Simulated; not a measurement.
# TmCu4P8, LDA: a self-consistent calculation at fixed positions

Program: an electronic-structure code (development build), plane waves with its own PAW datasets. The cell is a known structure type with other elements put in, at an estimated volume. It was generated, and needn't be a real material.

## Input

Lengths are in Å, energies in eV and positions fractional. Keys for the starting density, mixing and convergence are left out.

```yaml
crystal:
  lattice:
    - [0.0, 0.0, 5.123937]
    - [4.300797, -4.300797, 2.561968]
    - [4.300797, 4.300797, -2.561968]
  atoms:
    - { symbol: Tm, position: [0.0, 0.0, 0.0] }
    - { symbol: Cu, position: [0.5, 0.0, 0.5] }
    - { symbol: Cu, position: [0.5, 0.5, 0.0] }
    - { symbol: Cu, position: [0.0, 0.0, 0.5] }
    - { symbol: Cu, position: [0.0, 0.5, 0.0] }
    - { symbol: P, position: [0.0, 0.34633, 0.34633] }
    - { symbol: P, position: [0.34633, 0.65367, 0.34633] }
    - { symbol: P, position: [0.0, 0.65367, 0.65367] }
    - { symbol: P, position: [0.65367, 0.34633, 0.65367] }
    - { symbol: P, position: [0.5, 0.78473, 0.78473] }
    - { symbol: P, position: [0.28473, 0.21527, 0.78473] }
    - { symbol: P, position: [0.5, 0.21527, 0.21527] }
    - { symbol: P, position: [0.71527, 0.78473, 0.21527] }
kpoints:
  mp_grid: { grid: [4, 3, 3], shift: [0.0, 0.5, 0.5] }
magnetization:
  spin_polarized: false
scf:
  occupations: { method: fermi_dirac }
  lower_state_search: "off"
hamiltonian:
  pseudopotentials: { kind: paw }
  xc: lda
basis:
  ecutwfc: 420
```

## Result

- Free energy: -44710.3469 eV per cell, -3439.2575 eV per atom (its zero depends on the PAW datasets)
- Energy extrapolated to zero smearing: -44710.1067 eV per cell
- Valence electrons: 139
- k-points at the start of the run: 14
- Spin: not polarised

Electrons near each atom are the smooth valence density's integral over a sphere (radii in Å: Tm 1.40, Cu 1.40, P 1.39). The spheres may overlap, only waves up to 11 Å⁻¹ are summed, and the values aren't ionic charges.

| Atom | Electrons |
|---|---|
| Tm 1 | 20.95 |
| Cu 2 | 18.86 |
| Cu 3 | 18.86 |
| Cu 4 | 18.86 |
| Cu 5 | 18.86 |
| P 6 | 4.33 |
| P 7 | 4.33 |
| P 8 | 4.33 |
| P 9 | 4.33 |
| P 10 | 4.57 |
| P 11 | 4.57 |
| P 12 | 4.57 |
| P 13 | 4.57 |

Long-wave Fourier components of the smooth valence density, as its integral over the cell times exp(-iG·r), in electrons:

| h k l | d, Å | Re | Im |
|---|---|---|---|
| 0 0 1 | 6.082 | 15.1 | 0.00 |
| 0 1 0 | 6.082 | 15.1 | 0.00 |
| 1 0 0 | 4.402 | 14.0 | 0.00 |
| 1 0 -1 | 4.402 | 14.0 | 0.00 |
| 1 1 0 | 4.402 | 14.0 | 0.00 |
| 1 1 -1 | 4.402 | 14.0 | 0.00 |
| 0 1 -1 | 4.301 | -42.9 | 0.00 |
| 0 1 1 | 4.301 | -42.9 | 0.00 |
| 1 0 1 | 3.076 | 15.1 | 0.00 |
| 1 -1 0 | 3.076 | 15.1 | 0.00 |
| 1 0 -2 | 3.076 | 15.1 | 0.00 |
| 1 1 1 | 3.076 | 15.1 | 0.00 |
| 1 1 -2 | 3.076 | 15.1 | 0.00 |
| 1 2 0 | 3.076 | 15.1 | 0.00 |

This state isn't known to be the ground state.
